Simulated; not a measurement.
# K2Co2As2, PBE: a self-consistent calculation at fixed positions

Program: an electronic-structure code (development build), plane waves with its own PAW datasets. The cell is a known structure type with other elements put in, then strained and with its atoms displaced. It was generated, and needn't be a real material.

## Input

Lengths are in Å, energies in eV and positions fractional. Keys for the starting density, mixing and convergence are left out.

```yaml
crystal:
  lattice:
    - [4.157757, 0.004827, 0.019448]
    - [-2.074699, 3.577098, 0.005215]
    - [0.047051, 0.041733, 10.230376]
  atoms:
    - { symbol: K, position: [0.013299, 0.00831, 0.99718] }
    - { symbol: K, position: [0.022396, 0.01588, 0.505607] }
    - { symbol: Co, position: [0.329573, 0.681539, 0.755158] }
    - { symbol: Co, position: [0.663943, 0.357635, 0.255851] }
    - { symbol: As, position: [0.330896, 0.649538, 0.242456] }
    - { symbol: As, position: [0.688067, 0.330546, 0.762648] }
kpoints:
  mp_grid: { grid: [5, 5, 2], shift: [0.0, 0.0, 0.5] }
magnetization:
  spin_polarized: false
scf:
  occupations: { method: fermi_dirac }
  lower_state_search: "off"
hamiltonian:
  pseudopotentials: { kind: paw }
  xc: pbe
basis:
  ecutwfc: 420
```

## Result

- Free energy: -23039.9349 eV per cell, -3839.9892 eV per atom (its zero depends on the PAW datasets)
- Energy extrapolated to zero smearing: -23039.8194 eV per cell
- Valence electrons: 82
- k-points at the start of the run: 25
- Spin: not polarised

Electrons near each atom are the smooth valence density's integral over a sphere (radii in Å: K 1.40, Co 1.39, As 1.40). The spheres may overlap, only waves up to 11 Å⁻¹ are summed, and the values aren't ionic charges.

| Atom | Electrons |
|---|---|
| K 1 | 7.85 |
| K 2 | 7.83 |
| Co 3 | 16.53 |
| Co 4 | 16.52 |
| As 5 | 14.12 |
| As 6 | 14.13 |

Long-wave Fourier components of the smooth valence density, as its integral over the cell times exp(-iG·r), in electrons:

| h k l | d, Å | Re | Im |
|---|---|---|---|
| 0 0 1 | 10.230 | 1.77 | 0.42 |
| 0 0 2 | 5.115 | -41.8 | 2.67 |
| 1 0 0 | 3.599 | -11.7 | -1.02 |
| 1 -1 0 | 3.592 | -12.9 | -0.88 |
| 0 1 0 | 3.579 | -14.6 | 0.14 |
| 0 0 3 | 3.410 | -3.91 | 1.06 |
| 1 0 1 | 3.408 | 3.24 | 1.82 |
| 1 -1 1 | 3.393 | -5.78 | -4.69 |
| 0 1 1 | 3.387 | -4.88 | 4.95 |
| 1 -1 -1 | 3.385 | 4.10 | 5.99 |
| 1 0 -1 | 3.382 | -4.23 | -2.08 |
| 0 1 -1 | 3.370 | 3.75 | -3.54 |
| 1 0 2 | 2.960 | 28.5 | -2.46 |
| 1 -1 2 | 2.945 | 34.1 | -1.53 |

This state isn't known to be the ground state.
